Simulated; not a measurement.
# Ge6Cl2Ag2Hg4, r2SCAN: a self-consistent calculation at fixed positions

Program: an electronic-structure code (development build), plane waves with its own PAW datasets. The cell is a known structure type with other elements put in, then strained and with its atoms displaced. It was generated, and needn't be a real material.

## Input

Lengths are in Å, energies in eV and positions fractional. Keys for the starting density, mixing and convergence are left out.

```yaml
crystal:
  lattice:
    - [7.435158, 0.053864, -0.052044]
    - [0.027741, 3.840576, -0.032954]
    - [-2.61218, -0.105048, 9.952479]
  atoms:
    - { symbol: Ge, position: [0.048412, 0.254505, 0.155027] }
    - { symbol: Ge, position: [0.957525, 0.743775, 0.846268] }
    - { symbol: Ge, position: [0.202058, 0.252479, 0.661448] }
    - { symbol: Ge, position: [0.799404, 0.755302, 0.338318] }
    - { symbol: Cl, position: [0.596171, 0.250461, 0.901788] }
    - { symbol: Cl, position: [0.395357, 0.754026, 0.095261] }
    - { symbol: Ag, position: [0.048099, 0.248644, 0.413228] }
    - { symbol: Ag, position: [0.951545, 0.754033, 0.584198] }
    - { symbol: Ge, position: [0.691654, 0.246599, 0.58832] }
    - { symbol: Ge, position: [0.30194, 0.747609, 0.414751] }
    - { symbol: Hg, position: [0.526399, 0.258703, 0.343497] }
    - { symbol: Hg, position: [0.467653, 0.751325, 0.651779] }
    - { symbol: Hg, position: [0.188603, 0.249143, 0.931885] }
    - { symbol: Hg, position: [0.812597, 0.754764, 0.070302] }
kpoints:
  mp_grid: { grid: [3, 5, 2], shift: [0.5, 0.5, 0.5] }
magnetization:
  spin_polarized: false
scf:
  occupations: { method: fermi_dirac, width: 0.0791 }
  lower_state_search: "off"
hamiltonian:
  pseudopotentials: { kind: paw }
  xc: r2scan
basis:
  ecutwfc: 500
```

## Result

- Free energy: -98498.9471 eV per cell, -7035.6391 eV per atom (its zero depends on the PAW datasets)
- Energy extrapolated to zero smearing: -98498.8841 eV per cell
- Valence electrons: 216
- k-points at the start of the run: 15
- Spin: not polarised

Electrons near each atom are the smooth valence density's integral over a sphere (radii in Å: Ge 1.40, Cl 1.28, Ag 1.40, Hg 1.40). The spheres may overlap, only waves up to 11 Å⁻¹ are summed, and the values aren't ionic charges.

| Atom | Electrons |
|---|---|
| Ge 1 | 12.78 |
| Ge 2 | 12.77 |
| Ge 3 | 12.91 |
| Ge 4 | 12.91 |
| Cl 5 | 6.19 |
| Cl 6 | 6.20 |
| Ag 7 | 18.36 |
| Ag 8 | 18.32 |
| Ge 9 | 12.84 |
| Ge 10 | 12.89 |
| Hg 11 | 18.69 |
| Hg 12 | 18.74 |
| Hg 13 | 18.68 |
| Hg 14 | 18.66 |

Long-wave Fourier components of the smooth valence density, as its integral over the cell times exp(-iG·r), in electrons:

| h k l | d, Å | Re | Im |
|---|---|---|---|
| 0 0 1 | 9.933 | -29.4 | -0.56 |
| 1 0 0 | 7.178 | 25.2 | -1.61 |
| 1 0 -1 | 6.706 | 0.68 | 0.59 |
| 1 0 1 | 5.209 | 24.0 | -0.43 |
| 0 0 2 | 4.966 | 20.5 | -0.47 |
| 1 0 -2 | 4.697 | 2.69 | -1.38 |
| 0 1 0 | 3.840 | -0.04 | 0.00 |
| 2 0 -1 | 3.697 | -22.8 | -0.48 |
| 1 0 2 | 3.662 | 25.9 | 0.20 |
| 0 1 -1 | 3.602 | 9.27 | -0.85 |
| 2 0 0 | 3.589 | 16.4 | 0.17 |
| 0 1 1 | 3.561 | -9.37 | -0.23 |
| 1 1 0 | 3.399 | -29.2 | 1.84 |
| 1 -1 0 | 3.373 | 30.1 | 0.11 |

This state isn't known to be the ground state.
